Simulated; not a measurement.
# CrTe, r2SCAN +U: a self-consistent calculation at fixed positions

Program: an electronic-structure code (development build), plane waves with its own PAW datasets. The cell is a known structure type with other elements put in, at an estimated volume. It was generated, and needn't be a real material.

## Input

Lengths are in Å, energies in eV and positions fractional. Keys for the starting density, mixing and convergence are left out.

```yaml
crystal:
  lattice:
    - [0.0, 2.89187115, 2.89187115]
    - [2.89187115, 0.0, 2.89187115]
    - [2.89187115, 2.89187115, 0.0]
  atoms:
    - { symbol: Cr, position: [0.0, 0.0, 0.0], spin: 4.0 }
    - { symbol: Te, position: [0.5, 0.5, 0.5] }
kpoints:
  mp_grid: { grid: [5, 5, 5], shift: [0.0, 0.0, 0.0] }
magnetization:
  spin_polarized: true
scf:
  occupations: { method: fermi_dirac }
hamiltonian:
  pseudopotentials: { kind: paw }
  xc: r2scan
  hubbard:
    projectors: all-electron-ortho-atomic
    sites: [{ species: Cr, l: d, u_eff: 3.63 }]
basis:
  ecutwfc: 500
```

## Result

- Free energy: -10377.0705 eV per cell, -5188.5353 eV per atom (its zero depends on the PAW datasets)
- Energy extrapolated to zero smearing: -10377.0511 eV per cell
- Valence electrons: 30
- k-points at the start of the run: 10
- Spin: collinear
- Total spin moment of the cell: about 4.0 μB

Electrons near each atom are the smooth valence density's integral over a sphere (radii in Å: Cr 1.40, Te 1.40). The spheres may overlap, only waves up to 11 Å⁻¹ are summed, and the values aren't ionic charges. The spin moments are the program's own, from other spheres that don't overlap.

| Atom | Electrons | Spin moment, μB |
|---|---|---|
| Cr 1 | 12.95 | 4.10 |
| Te 2 | 14.21 | -0.34 |

Eigenvalues of the Hubbard occupation matrices (spin up; spin down):

- Cr 1 3d: 0.83 0.83 0.99 0.99 0.99; 0.02 0.02 0.02 0.09 0.09

Long-wave Fourier components of the smooth valence density, as the integral over the cell of the density times exp(-iG·r), in electrons:

| h k l | d, Å | Re | Im |
|---|---|---|---|
| 0 0 1 | 3.339 | -0.25 | 0.00 |
| 0 1 0 | 3.339 | -0.25 | 0.00 |
| 1 0 0 | 3.339 | -0.25 | 0.00 |
| 1 1 1 | 3.339 | -0.25 | 0.00 |
| 0 1 1 | 2.892 | 18.3 | 0.00 |
| 1 0 1 | 2.892 | 18.3 | 0.00 |
| 1 1 0 | 2.892 | 18.3 | 0.00 |
| 1 2 1 | 2.045 | 13.0 | 0.00 |
| 2 1 1 | 2.045 | 13.0 | 0.00 |
| 0 1 -1 | 2.045 | 13.0 | 0.00 |
| 1 0 -1 | 2.045 | 13.0 | 0.00 |
| 1 1 2 | 2.045 | 13.0 | 0.00 |
| 1 -1 0 | 2.045 | 13.0 | 0.00 |
| 0 1 2 | 1.744 | 0.88 | 0.00 |

This state isn't known to be the ground state.
